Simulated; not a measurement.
# Nb4Hf6Ga6, r2SCAN: a self-consistent calculation at fixed positions

Program: an electronic-structure code (development build), plane waves with its own PAW datasets. The cell is strained, with displaced atoms. It was generated, and needn't be a real material.

## Input

Lengths are in Å, energies in eV and positions fractional. Keys for the starting density, mixing and convergence are left out.

```yaml
crystal:
  lattice:
    - [3.922916, 6.772893, 0.064292]
    - [-3.893586, 6.755959, 0.077205]
    - [-0.008927, 0.056477, 5.472979]
  atoms:
    - { symbol: Nb, position: [0.335007, 0.332233, 0.019416] }
    - { symbol: Nb, position: [0.673763, 0.658038, 0.472827] }
    - { symbol: Nb, position: [0.668408, 0.682769, 0.999109] }
    - { symbol: Nb, position: [0.352731, 0.325782, 0.49275] }
    - { symbol: Hf, position: [0.252125, 0.756943, 0.254976] }
    - { symbol: Hf, position: [0.261406, 0.991245, 0.740226] }
    - { symbol: Hf, position: [0.99354, 0.2524, 0.256792] }
    - { symbol: Hf, position: [0.761491, 0.229604, 0.740266] }
    - { symbol: Hf, position: [0.746798, 0.021602, 0.260836] }
    - { symbol: Hf, position: [0.991285, 0.764634, 0.729674] }
    - { symbol: Ga, position: [0.603454, 0.390393, 0.262728] }
    - { symbol: Ga, position: [0.592415, 0.017497, 0.747587] }
    - { symbol: Ga, position: [0.003039, 0.611226, 0.234166] }
    - { symbol: Ga, position: [0.38831, 0.621812, 0.734016] }
    - { symbol: Ga, position: [0.388366, 0.990943, 0.249614] }
    - { symbol: Ga, position: [0.991082, 0.404745, 0.751489] }
kpoints:
  mp_grid: { grid: [3, 3, 4], shift: [0.5, 0.0, 0.0] }
magnetization:
  spin_polarized: false
scf:
  occupations: { method: fermi_dirac }
  lower_state_search: "off"
hamiltonian:
  pseudopotentials: { kind: paw }
  xc: r2scan
basis:
  ecutwfc: 500
```

## Result

- Free energy: -135401.4880 eV per cell, -8462.5930 eV per atom (its zero depends on the PAW datasets)
- Energy extrapolated to zero smearing: -135401.3742 eV per cell
- Valence electrons: 286
- k-points at the start of the run: 19
- Spin: not polarised

Electrons near each atom are the smooth valence density's integral over a sphere (radii in Å: Nb 1.40, Hf 1.40, Ga 1.40). The spheres may overlap, only waves up to 11 Å⁻¹ are summed, and the values aren't ionic charges.

| Atom | Electrons |
|---|---|
| Nb 1 | 11.39 |
| Nb 2 | 11.44 |
| Nb 3 | 11.41 |
| Nb 4 | 11.48 |
| Hf 5 | 23.97 |
| Hf 6 | 23.96 |
| Hf 7 | 23.93 |
| Hf 8 | 23.95 |
| Hf 9 | 24.00 |
| Hf 10 | 23.91 |
| Ga 11 | 12.69 |
| Ga 12 | 12.65 |
| Ga 13 | 12.52 |
| Ga 14 | 12.51 |
| Ga 15 | 12.63 |
| Ga 16 | 12.45 |

Long-wave Fourier components of the smooth valence density, as its integral over the cell times exp(-iG·r), in electrons:

| h k l | d, Å | Re | Im |
|---|---|---|---|
| 1 0 0 | 6.781 | 9.36 | 2.19 |
| 1 1 0 | 6.763 | 15.9 | 0.55 |
| 0 1 0 | 6.755 | 18.4 | -0.91 |
| 0 0 1 | 5.472 | -9.79 | -3.66 |
| 1 1 1 | 4.298 | -8.40 | -3.31 |
| 0 1 1 | 4.280 | -5.36 | 6.05 |
| 1 0 1 | 4.274 | -0.69 | 0.27 |
| 1 0 -1 | 4.243 | 0.34 | -3.14 |
| 0 1 -1 | 4.225 | 1.68 | -5.10 |
| 1 1 -1 | 4.212 | -4.52 | 0.80 |
| 2 1 0 | 3.913 | -33.9 | 0.96 |
| 1 -1 0 | 3.908 | -40.2 | -0.69 |
| 1 2 0 | 3.898 | -18.2 | 0.76 |
| 2 0 0 | 3.390 | -22.5 | 11.6 |

This state isn't known to be the ground state.
